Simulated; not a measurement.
# Fe4Cl4O4, PBE +U: a self-consistent calculation at fixed positions

Program: an electronic-structure code (development build), plane waves with its own PAW datasets. The cell matches entry 1010645 of the Crystallography Open Database, at 1.000 times its volume per atom.

## Input

Lengths are in Å, energies in eV and positions fractional. Keys for the starting density, mixing and convergence are left out.

```yaml
crystal:
  lattice:
    - [3.74948828, 7.64895609, 0.0]
    - [3.74948828, -7.64895609, 0.0]
    - [0.0, 0.0, 3.29954969]
  atoms:
    - { symbol: Fe, position: [0.0485, 0.9515, 0.5], spin: 4.0 }
    - { symbol: Fe, position: [0.5485, 0.4515, 0.5], spin: 4.0 }
    - { symbol: Fe, position: [0.2015, 0.2985, 0.0], spin: 4.0 }
    - { symbol: Fe, position: [0.7015, 0.7985, 0.0], spin: 4.0 }
    - { symbol: Cl, position: [0.1525, 0.8475, 0.0] }
    - { symbol: Cl, position: [0.6525, 0.3475, 0.0] }
    - { symbol: Cl, position: [0.0975, 0.4025, 0.5] }
    - { symbol: Cl, position: [0.5975, 0.9025, 0.5] }
    - { symbol: O, position: [0.4585, 0.5415, 0.0] }
    - { symbol: O, position: [0.9585, 0.0415, 0.0] }
    - { symbol: O, position: [0.2915, 0.2085, 0.5] }
    - { symbol: O, position: [0.7915, 0.7085, 0.5] }
kpoints:
  mp_grid: { grid: [3, 3, 6], shift: [0.0, 0.0, 0.5] }
magnetization:
  spin_polarized: true
scf:
  occupations: { method: fermi_dirac }
hamiltonian:
  pseudopotentials: { kind: paw }
  xc: pbe
  hubbard: { projectors: atomic, sites: [{ species: Fe, l: d, u_eff: 6.89 }] }
basis:
  ecutwfc: 420
```

## Result

- Free energy: -24497.3521 eV per cell, -2041.4460 eV per atom (its zero depends on the PAW datasets)
- Energy extrapolated to zero smearing: -24497.3520 eV per cell
- Valence electrons: 116
- k-points at the start of the run: 27 (the crystal's symmetry wasn't imposed)
- Spin: collinear
- Total spin moment of the cell: about 0.0 μB

Electrons near each atom are the smooth valence density's integral over a sphere (radii in Å: Fe 1.40, Cl 1.28, O 0.95). The spheres may overlap, only waves up to 11 Å⁻¹ are summed, and the values aren't ionic charges. The spin moments are the program's own, from other spheres that don't overlap.

| Atom | Electrons | Spin moment, μB |
|---|---|---|
| Fe 1 | 16.00 | 3.68 |
| Fe 2 | 16.00 | -3.68 |
| Fe 3 | 16.00 | -3.68 |
| Fe 4 | 16.00 | 3.68 |
| Cl 5 | 6.31 | 0.20 |
| Cl 6 | 6.31 | -0.20 |
| Cl 7 | 6.31 | -0.20 |
| Cl 8 | 6.31 | 0.20 |
| O 9 | 5.78 | -0.18 |
| O 10 | 5.78 | 0.18 |
| O 11 | 5.78 | -0.18 |
| O 12 | 5.78 | 0.18 |

Long-wave Fourier components of the smooth valence density, as its integral over the cell times exp(-iG·r), in electrons:

| h k l | d, Å | Re | Im |
|---|---|---|---|
| 1 -1 0 | 7.649 | 60.1 | 0.00 |
| 2 -2 0 | 3.825 | 13.0 | 0.00 |
| 0 2 0 | 3.367 | 0.00 | 32.6 |
| 2 0 0 | 3.367 | 0.00 | -32.6 |
| 1 -1 1 | 3.030 | 0.00 | 21.1 |
| 1 -1 -1 | 3.030 | 0.00 | 21.1 |
| 1 -3 0 | 2.677 | 0.00 | -17.8 |
| 3 -1 0 | 2.677 | 0.00 | -17.8 |
| 3 -3 0 | 2.550 | -1.16 | 0.00 |
| 2 -2 1 | 2.498 | 0.00 | 57.5 |
| 2 -2 -1 | 2.498 | 0.00 | 57.5 |
| 1 1 1 | 2.477 | -14.0 | 0.00 |
| 1 1 -1 | 2.477 | -14.0 | 0.00 |
| 0 2 1 | 2.357 | -21.5 | 0.00 |

This state isn't known to be the ground state.
